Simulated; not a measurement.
# Sr2BeMgO6, a composed functional: a self-consistent calculation at fixed positions

Program: an electronic-structure code (development build), plane waves with its own PAW datasets. The cell is a known structure type with other elements put in, at an estimated volume, with no exact symmetry. It was generated, and needn't be a real material.

## Input

Lengths are in Å, energies in eV and positions fractional. Keys for the starting density, mixing and convergence are left out.

```yaml
crystal:
  lattice:
    - [-0.0205504, 5.39574513, -0.00153842]
    - [5.34094306, -0.02090711, -0.019558]
    - [2.67227349, 2.68789877, -3.7953367]
  atoms:
    - { symbol: Sr, position: [0.23492, 0.744386, 0.498425] }
    - { symbol: Sr, position: [0.749277, 0.239938, 0.493279] }
    - { symbol: Be, position: [0.992591, 0.001081, 0.011465] }
    - { symbol: Mg, position: [0.51407, 0.51606, 0.976392] }
    - { symbol: O, position: [0.244433, 0.237045, 0.512849] }
    - { symbol: O, position: [0.744041, 0.757467, 0.498798] }
    - { symbol: O, position: [0.203888, 0.257435, 0.016972] }
    - { symbol: O, position: [0.780991, 0.733954, 0.993015] }
    - { symbol: O, position: [0.269903, 0.784991, 0.988909] }
    - { symbol: O, position: [0.7357, 0.206, 0.013221] }
kpoints:
  mp_grid: { grid: [4, 4, 5], shift: [0.0, 0.0, 0.0] }
magnetization:
  spin_polarized: false
scf:
  occupations: { method: cold, width: 0.2131 }
  lower_state_search: "off"
hamiltonian:
  pseudopotentials: { kind: paw }
  xc: { exchange: rpbe, correlation: pbe }
basis:
  ecutwfc: 420
```

## Result

- Free energy: -12539.2091 eV per cell, -1253.9209 eV per atom (its zero depends on the PAW datasets)
- Energy extrapolated to zero smearing: -12539.2106 eV per cell
- Valence electrons: 68
- k-points at the start of the run: 42
- Spin: not polarised

Electrons near each atom are the smooth valence density's integral over a sphere (radii in Å: Sr 1.40, Be 1.31, Mg 1.40, O 0.95). The spheres may overlap, only waves up to 11 Å⁻¹ are summed, and the values aren't ionic charges.

| Atom | Electrons |
|---|---|
| Sr 1 | 8.13 |
| Sr 2 | 8.15 |
| Be 3 | 3.14 |
| Mg 4 | 10.71 |
| O 5 | 5.53 |
| O 6 | 5.63 |
| O 7 | 5.58 |
| O 8 | 5.58 |
| O 9 | 5.57 |
| O 10 | 5.58 |

Long-wave Fourier components of the smooth valence density, as its integral over the cell times exp(-iG·r), in electrons:

| h k l | d, Å | Re | Im |
|---|---|---|---|
| 1 0 1 | 4.395 | -5.67 | -0.55 |
| 1 0 0 | 4.393 | -5.20 | 0.98 |
| 0 1 1 | 4.378 | -7.59 | -0.47 |
| 0 1 0 | 4.350 | -4.48 | 0.92 |
| 1 -1 0 | 3.811 | 6.49 | 0.99 |
| 0 0 1 | 3.785 | 6.78 | 0.78 |
| 1 1 1 | 3.781 | 6.64 | -2.06 |
| 2 0 1 | 2.698 | 7.74 | 0.99 |
| 1 -1 -1 | 2.691 | 6.32 | -0.82 |
| 1 1 2 | 2.682 | 6.69 | 1.94 |
| 1 -1 1 | 2.679 | 6.86 | 1.79 |
| 0 2 1 | 2.670 | 7.75 | 0.00 |
| 1 1 0 | 2.668 | 6.37 | -1.45 |
| 2 -1 0 | 2.303 | -3.66 | 0.76 |

This state isn't known to be the ground state.
